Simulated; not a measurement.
# In2N2, a composed functional: a self-consistent calculation at fixed positions

Program: an electronic-structure code (development build), plane waves with its own PAW datasets. The cell is strained, with displaced atoms. It was generated, and needn't be a real material.

## Input

Lengths are in Å, energies in eV and positions fractional. Keys for the starting density, mixing and convergence are left out.

```yaml
crystal:
  lattice:
    - [3.57136, -0.0235, 0.009747]
    - [-1.806032, 3.074526, -0.010463]
    - [0.015705, -0.010401, 5.699376]
  atoms:
    - { symbol: In, position: [0.402272, 0.733636, 0.029337] }
    - { symbol: In, position: [0.701278, 0.343567, 0.521635] }
    - { symbol: "N", position: [0.351452, 0.667222, 0.384527] }
    - { symbol: "N", position: [0.615289, 0.363944, 0.922148] }
kpoints:
  mp_grid: { grid: [4, 4, 2], shift: [0, 0, 0] }
magnetization:
  spin_polarized: false
scf:
  occupations: { method: fermi_dirac, width: 0.0357 }
hamiltonian:
  pseudopotentials: { kind: paw }
  xc:
    exchange: pbe
    correlation: pbe
    exx: { coeff: 0.182, omega: 0.13 }
basis:
  ecutwfc: 420
```

## Result

The hybrid ran on the mesh above. Its free energy and density were then corrected to a 6×6×3 mesh, by adding the change that a PBE run showed between the two meshes.

- Free energy: -11967.8974 eV per cell, -2991.9743 eV per atom (its zero depends on the PAW datasets)
- Valence electrons: 36
- k-points at the start of the run: 20
- Spin: not polarised

Electrons near each atom are the smooth valence density's integral over a sphere (radii in Å: In 1.40, N 1.02). The spheres may overlap, only waves up to 11 Å⁻¹ are summed, and the values aren't ionic charges.

| Atom | Electrons |
|---|---|
| In 1 | 12.00 |
| In 2 | 11.57 |
| N 3 | 4.89 |
| N 4 | 4.92 |

Long-wave Fourier components of the smooth valence density, as the integral over the cell of the density times exp(-iG·r), in electrons:

| h k l | d, Å | Re | Im |
|---|---|---|---|
| 0 0 1 | 5.699 | 0.57 | -1.40 |
| 1 -1 0 | 3.103 | -10.2 | 0.36 |
| 1 0 0 | 3.067 | -13.4 | 2.36 |
| 0 1 0 | 3.063 | -9.22 | 1.64 |
| 0 0 2 | 2.850 | 16.0 | 1.65 |
| 1 -1 1 | 2.733 | 7.24 | 7.11 |
| 1 -1 -1 | 2.718 | -3.42 | 5.33 |
| 1 0 1 | 2.704 | -8.44 | -5.73 |
| 0 1 -1 | 2.702 | -2.59 | 8.52 |
| 1 0 -1 | 2.698 | 0.17 | -7.49 |
| 0 1 1 | 2.694 | 7.39 | 7.83 |
| 1 -1 2 | 2.106 | -5.27 | 0.24 |
| 1 -1 -2 | 2.092 | -5.93 | -1.60 |
| 1 0 2 | 2.091 | -5.69 | 1.89 |

This state isn't known to be the ground state.
